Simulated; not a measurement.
# Ir4Si4Ba2, PBE: a self-consistent calculation at fixed positions

Program: an electronic-structure code (development build), plane waves with its own PAW datasets. The cell is disordered. It was generated, and needn't be a real material.

## Input

Lengths are in Å, energies in eV and positions fractional. Keys for the starting density, mixing and convergence are left out.

```yaml
crystal:
  lattice:
    - [5.425773, 0.487659, -0.356643]
    - [0.318443, 6.65743, 0.607106]
    - [-0.712381, 0.417778, 6.020491]
  atoms:
    - { symbol: Ir, position: [0.022114, 0.654942, 0.938632] }
    - { symbol: Ir, position: [0.497696, 0.790998, 0.414178] }
    - { symbol: Ir, position: [0.605815, 0.481633, 0.895281] }
    - { symbol: Ir, position: [0.683598, 0.98502, 0.744426] }
    - { symbol: Si, position: [0.398604, 0.318334, 0.587636] }
    - { symbol: Si, position: [0.396837, 0.494393, 0.229655] }
    - { symbol: Si, position: [0.087139, 0.793857, 0.549122] }
    - { symbol: Si, position: [0.808581, 0.882972, 0.16979] }
    - { symbol: Ba, position: [0.213328, 0.077643, 0.957938] }
    - { symbol: Ba, position: [0.898764, 0.247779, 0.376827] }
kpoints:
  mp_grid: { grid: [4, 3, 3], shift: [0.0, 0.5, 0.0] }
magnetization:
  spin_polarized: false
scf:
  occupations: { method: fermi_dirac }
  lower_state_search: "off"
hamiltonian:
  pseudopotentials: { kind: paw }
  xc: pbe
basis:
  ecutwfc: 420
```

## Result

- Free energy: -62182.3782 eV per cell, -6218.2378 eV per atom (its zero depends on the PAW datasets)
- Energy extrapolated to zero smearing: -62182.2429 eV per cell
- Valence electrons: 104
- k-points at the start of the run: 19
- Spin: not polarised

Electrons near each atom are the smooth valence density's integral over a sphere (radii in Å: Ir 1.40, Si 1.40, Ba 1.40). The spheres may overlap, only waves up to 11 Å⁻¹ are summed, and the values aren't ionic charges.

| Atom | Electrons |
|---|---|
| Ir 1 | 15.97 |
| Ir 2 | 15.89 |
| Ir 3 | 15.76 |
| Ir 4 | 15.98 |
| Si 5 | 3.52 |
| Si 6 | 3.61 |
| Si 7 | 3.25 |
| Si 8 | 3.47 |
| Ba 9 | 7.52 |
| Ba 10 | 7.55 |

Long-wave Fourier components of the smooth valence density, as its integral over the cell times exp(-iG·r), in electrons:

| h k l | d, Å | Re | Im |
|---|---|---|---|
| 0 1 0 | 6.528 | 1.10 | 17.5 |
| 0 0 1 | 5.886 | 10.5 | 15.4 |
| 1 0 0 | 5.305 | -11.2 | 14.9 |
| 0 1 1 | 4.824 | -14.8 | 2.52 |
| 1 1 0 | 4.486 | 0.03 | 0.55 |
| 1 0 -1 | 4.400 | 24.1 | 1.81 |
| 0 1 -1 | 4.026 | -15.0 | -2.38 |
| 1 -1 0 | 3.826 | -2.17 | 5.19 |
| 1 -1 -1 | 3.649 | -2.02 | -28.8 |
| 1 1 -1 | 3.647 | 18.2 | 14.1 |
| 1 0 1 | 3.600 | 1.57 | -1.83 |
| 1 1 1 | 3.493 | -14.3 | 8.00 |
| 0 2 0 | 3.264 | 5.52 | -0.46 |
| 0 2 1 | 3.100 | 22.1 | 5.52 |

This state isn't known to be the ground state.
